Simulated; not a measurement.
# TmH2, PBE: a self-consistent calculation at fixed positions

Program: an electronic-structure code (development build), plane waves with its own PAW datasets. The cell is strained, with displaced atoms. It was generated, and needn't be a real material.

## Input

Lengths are in Å, energies in eV and positions fractional. Keys for the starting density, mixing and convergence are left out.

```yaml
crystal:
  lattice:
    - [-0.095543, 2.577766, 2.467868]
    - [2.346829, -0.046414, 2.418739]
    - [2.355567, 2.537374, -0.055151]
  atoms:
    - { symbol: Tm, position: [0.971791, 0.002808, 0.013918] }
    - { symbol: H, position: [0.28927, 0.239148, 0.258229] }
    - { symbol: H, position: [0.75713, 0.736341, 0.741588] }
kpoints:
  mp_grid: { grid: [6, 6, 6], shift: [0.5, 0.5, 0.5] }
magnetization:
  spin_polarized: false
scf:
  occupations: { method: fermi_dirac }
  lower_state_search: "off"
hamiltonian:
  pseudopotentials: { kind: paw }
  xc: pbe
basis:
  ecutwfc: 420
```

## Result

- Free energy: -12944.6086 eV per cell, -4314.8695 eV per atom (its zero depends on the PAW datasets)
- Energy extrapolated to zero smearing: -12944.4332 eV per cell
- Valence electrons: 25
- k-points at the start of the run: 108
- Spin: not polarised

Electrons near each atom are the smooth valence density's integral over a sphere (radii in Å: Tm 1.40, H 0.66). The spheres may overlap, only waves up to 11 Å⁻¹ are summed, and the values aren't ionic charges.

| Atom | Electrons |
|---|---|
| Tm 1 | 21.05 |
| H 2 | 0.73 |
| H 3 | 0.73 |

Long-wave Fourier components of the smooth valence density, as its integral over the cell times exp(-iG·r), in electrons:

| h k l | d, Å | Re | Im |
|---|---|---|---|
| 1 0 0 | 2.937 | 15.2 | 2.75 |
| 0 0 1 | 2.874 | 15.2 | -1.34 |
| 0 1 0 | 2.856 | 15.3 | -0.27 |
| 1 1 1 | 2.786 | 15.3 | 1.06 |
| 1 0 1 | 2.580 | 12.9 | 1.50 |
| 1 1 0 | 2.469 | 12.4 | 2.31 |
| 0 1 1 | 2.396 | 12.2 | -1.54 |
| 1 -1 0 | 1.787 | 10.9 | 1.81 |
| 0 1 -1 | 1.787 | 11.1 | 0.79 |
| 2 1 1 | 1.781 | 10.7 | 2.36 |
| 1 0 -1 | 1.758 | 10.6 | 2.53 |
| 1 1 2 | 1.726 | 10.6 | -0.20 |
| 1 2 1 | 1.684 | 10.3 | 0.53 |
| 2 0 1 | 1.559 | 8.45 | 2.22 |

This state isn't known to be the ground state.
